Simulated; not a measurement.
# Ga2Pt2Fe2, a composed functional: a self-consistent calculation at fixed positions

Program: an electronic-structure code (development build), plane waves with its own PAW datasets. The cell is a known structure type with other elements put in, then strained and with its atoms displaced. It was generated, and needn't be a real material.

## Input

Lengths are in Å, energies in eV and positions fractional. Keys for the starting density, mixing and convergence are left out.

```yaml
crystal:
  lattice:
    - [4.303232, -0.0402, -0.00539]
    - [-2.186431, 3.795834, -0.001385]
    - [-0.006944, -0.00607, 5.7149]
  atoms:
    - { symbol: Ga, position: [0.348081, 0.699205, 0.748891] }
    - { symbol: Ga, position: [0.661607, 0.329588, 0.265424] }
    - { symbol: Pt, position: [0.33773, 0.671924, 0.242519] }
    - { symbol: Pt, position: [0.668625, 0.334537, 0.721145] }
    - { symbol: Fe, position: [0.989943, 0.981792, 0.990168] }
    - { symbol: Fe, position: [0.991622, 0.001444, 0.497608] }
kpoints:
  mp_grid: { grid: [5, 5, 3], shift: [0.0, 0.5, 0.5] }
magnetization:
  spin_polarized: false
scf:
  occupations: { method: fermi_dirac }
  lower_state_search: "off"
hamiltonian:
  pseudopotentials: { kind: paw }
  xc: { exchange: r2scan, correlation: pbesol }
basis:
  ecutwfc: 500
```

## Result

- Free energy: -41669.8408 eV per cell, -6944.9735 eV per atom (its zero depends on the PAW datasets)
- Energy extrapolated to zero smearing: -41669.7274 eV per cell
- Valence electrons: 94
- k-points at the start of the run: 38
- Spin: not polarised

Electrons near each atom are the smooth valence density's integral over a sphere (radii in Å: Ga 1.40, Pt 1.40, Fe 1.40). The spheres may overlap, only waves up to 11 Å⁻¹ are summed, and the values aren't ionic charges.

| Atom | Electrons |
|---|---|
| Ga 1 | 12.29 |
| Ga 2 | 12.30 |
| Pt 3 | 17.08 |
| Pt 4 | 17.16 |
| Fe 5 | 15.28 |
| Fe 6 | 15.33 |

Long-wave Fourier components of the smooth valence density, as its integral over the cell times exp(-iG·r), in electrons:

| h k l | d, Å | Re | Im |
|---|---|---|---|
| 0 0 1 | 5.715 | -3.30 | 0.49 |
| 0 1 0 | 3.775 | 4.78 | 2.34 |
| 1 -1 0 | 3.768 | 1.44 | -0.53 |
| 1 0 0 | 3.709 | 1.23 | 2.09 |
| 0 1 -1 | 3.153 | -1.50 | 2.68 |
| 1 -1 -1 | 3.148 | -2.73 | 1.97 |
| 0 1 1 | 3.147 | 3.75 | 6.21 |
| 1 -1 1 | 3.144 | 5.18 | 1.33 |
| 1 0 -1 | 3.116 | 5.10 | -3.36 |
| 1 0 1 | 3.107 | -2.69 | -2.29 |
| 0 0 2 | 2.857 | -15.5 | -1.40 |
| 0 1 -2 | 2.281 | 32.6 | -2.78 |
| 1 -1 -2 | 2.278 | 35.0 | -2.50 |
| 0 1 2 | 2.276 | 31.6 | 2.27 |

This state isn't known to be the ground state.
